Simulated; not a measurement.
# Bi4Nd2Au2, PBE: a self-consistent calculation at fixed positions

Program: an electronic-structure code (development build), plane waves with its own PAW datasets. The cell is strained, with displaced atoms. It was generated, and needn't be a real material.

## Input

Lengths are in Å, energies in eV and positions fractional. Keys for the starting density, mixing and convergence are left out.

```yaml
crystal:
  lattice:
    - [4.550227, 0.035557, 0.004314]
    - [0.035557, 4.600145, -0.029849]
    - [0.009242, -0.063946, 9.746145]
  atoms:
    - { symbol: Bi, position: [0.213932, 0.272846, 0.837259] }
    - { symbol: Bi, position: [0.730279, 0.762448, 0.198512] }
    - { symbol: Nd, position: [0.715634, 0.662688, 0.750028], spin: 3.0 }
    - { symbol: Nd, position: [0.251927, 0.259931, 0.242617], spin: -3.0 }
    - { symbol: Bi, position: [0.795334, 0.309342, 0.489639] }
    - { symbol: Bi, position: [0.225768, 0.745185, 0.516436] }
    - { symbol: Au, position: [0.701566, 0.331039, 0.979594] }
    - { symbol: Au, position: [0.198255, 0.764033, 0.974693] }
kpoints:
  mp_grid: { grid: [4, 4, 2], shift: [0.0, 0.0, 0.0] }
magnetization:
  spin_polarized: true
scf:
  occupations: { method: fermi_dirac }
hamiltonian:
  pseudopotentials: { kind: paw }
  xc: pbe
basis:
  ecutwfc: 420
```

## Result

- Free energy: -90548.9873 eV per cell, -11318.6234 eV per atom (its zero depends on the PAW datasets)
- Energy extrapolated to zero smearing: -90548.8453 eV per cell
- Valence electrons: 126
- k-points at the start of the run: 20
- Spin: collinear
- Total spin moment of the cell: about 0.0 μB

Electrons near each atom are the smooth valence density's integral over a sphere (radii in Å: Bi 1.40, Nd 1.40, Au 1.40). The spheres may overlap, only waves up to 11 Å⁻¹ are summed, and the values aren't ionic charges. The spin moments are the program's own, from other spheres that don't overlap.

| Atom | Electrons | Spin moment, μB |
|---|---|---|
| Bi 1 | 13.17 | -0.01 |
| Bi 2 | 12.93 | 0.02 |
| Nd 3 | 11.74 | 3.20 |
| Nd 4 | 11.59 | -3.33 |
| Bi 5 | 12.99 | 0.01 |
| Bi 6 | 12.96 | 0.01 |
| Au 7 | 18.04 | 0.00 |
| Au 8 | 17.98 | 0.00 |

Long-wave Fourier components of the smooth valence density, as its integral over the cell times exp(-iG·r), in electrons:

| h k l | d, Å | Re | Im |
|---|---|---|---|
| 0 0 1 | 9.745 | 20.3 | 4.38 |
| 0 0 2 | 4.873 | 17.9 | 10.3 |
| 0 1 0 | 4.599 | -17.0 | 1.35 |
| 1 0 0 | 4.550 | 3.99 | -0.23 |
| 0 1 -1 | 4.181 | -1.72 | 5.41 |
| 0 1 1 | 4.139 | -2.65 | -8.19 |
| 1 0 1 | 4.126 | -0.73 | -0.43 |
| 1 0 -1 | 4.119 | -6.16 | -3.50 |
| 0 1 -2 | 3.367 | -18.1 | 2.95 |
| 1 0 2 | 3.329 | 15.5 | 0.07 |
| 0 1 2 | 3.323 | 10.0 | -3.23 |
| 1 0 -2 | 3.322 | -4.42 | -5.53 |
| 1 1 0 | 3.260 | 10.3 | -8.97 |
| 0 0 3 | 3.248 | -10.4 | 16.9 |

This state isn't known to be the ground state. An open f shell has many self-consistent states, and a run often ends in a higher one.
